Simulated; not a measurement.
# Mg2Ti2O6, r2SCAN: a self-consistent calculation at fixed positions

Program: an electronic-structure code (development build), plane waves with its own PAW datasets. The cell matches entry 9003758 of the Crystallography Open Database, at 1.045 times its volume per atom.

## Input

Lengths are in Å, energies in eV and positions fractional. Keys for the starting density, mixing and convergence are left out.

```yaml
crystal:
  lattice:
    - [2.564625, 4.442058, 0.0]
    - [-2.564625, 4.442058, 0.0]
    - [-2.564625, 1.480683, 4.701646]
  atoms:
    - { symbol: Mg, position: [0.35563, 0.28874, 0.06689] }
    - { symbol: Mg, position: [0.64437, 0.71126, 0.93311] }
    - { symbol: Ti, position: [0.14496, 0.71008, 0.43488] }
    - { symbol: Ti, position: [0.85504, 0.28992, 0.56512] }
    - { symbol: O, position: [0.56231, 0.21308, 0.73923] }
    - { symbol: O, position: [0.22461, 0.82308, 0.73923] }
    - { symbol: O, position: [0.95231, 0.48538, 0.73923] }
    - { symbol: O, position: [0.43769, 0.78692, 0.26077] }
    - { symbol: O, position: [0.77539, 0.17692, 0.26077] }
    - { symbol: O, position: [0.04769, 0.51462, 0.26077] }
kpoints:
  mp_grid: { grid: [4, 5, 4], shift: [0.5, 0.5, 0.5] }
magnetization:
  spin_polarized: false
scf:
  occupations: { method: fermi_dirac }
  lower_state_search: "off"
hamiltonian:
  pseudopotentials: { kind: paw }
  xc: r2scan
basis:
  ecutwfc: 500
```

## Result

- Free energy: -12289.7623 eV per cell, -1228.9762 eV per atom (its zero depends on the PAW datasets)
- Energy extrapolated to zero smearing: -12289.7623 eV per cell
- Valence electrons: 80
- k-points at the start of the run: 40
- Spin: not polarised

Electrons near each atom are the smooth valence density's integral over a sphere (radii in Å: Mg 1.40, Ti 1.40, O 0.95). The spheres may overlap, only waves up to 11 Å⁻¹ are summed, and the values aren't ionic charges.

| Atom | Electrons |
|---|---|
| Mg 1 | 9.42 |
| Mg 2 | 9.42 |
| Ti 3 | 11.79 |
| Ti 4 | 11.79 |
| O 5 | 5.78 |
| O 6 | 5.78 |
| O 7 | 5.78 |
| O 8 | 5.78 |
| O 9 | 5.78 |
| O 10 | 5.78 |

Long-wave Fourier components of the smooth valence density, as its integral over the cell times exp(-iG·r), in electrons:

| h k l | d, Å | Re | Im |
|---|---|---|---|
| 0 0 1 | 4.702 | -4.05 | 0.00 |
| 0 1 1 | 4.237 | 2.93 | 0.00 |
| 1 0 0 | 4.237 | 2.93 | 0.00 |
| 1 1 0 | 4.237 | 2.93 | 0.00 |
| 0 1 0 | 3.759 | -11.1 | 0.00 |
| 1 0 -1 | 3.759 | -11.1 | 0.00 |
| 1 1 1 | 3.759 | -11.1 | 0.00 |
| 1 0 1 | 2.762 | -21.2 | 0.00 |
| 0 1 2 | 2.762 | -21.2 | 0.00 |
| 1 1 -1 | 2.762 | -21.2 | 0.00 |
| 1 -1 -1 | 2.565 | 14.1 | 0.00 |
| 1 2 1 | 2.565 | 14.1 | 0.00 |
| 2 1 0 | 2.565 | 14.1 | 0.00 |
| 1 1 2 | 2.381 | -0.72 | 0.00 |

This state isn't known to be the ground state.
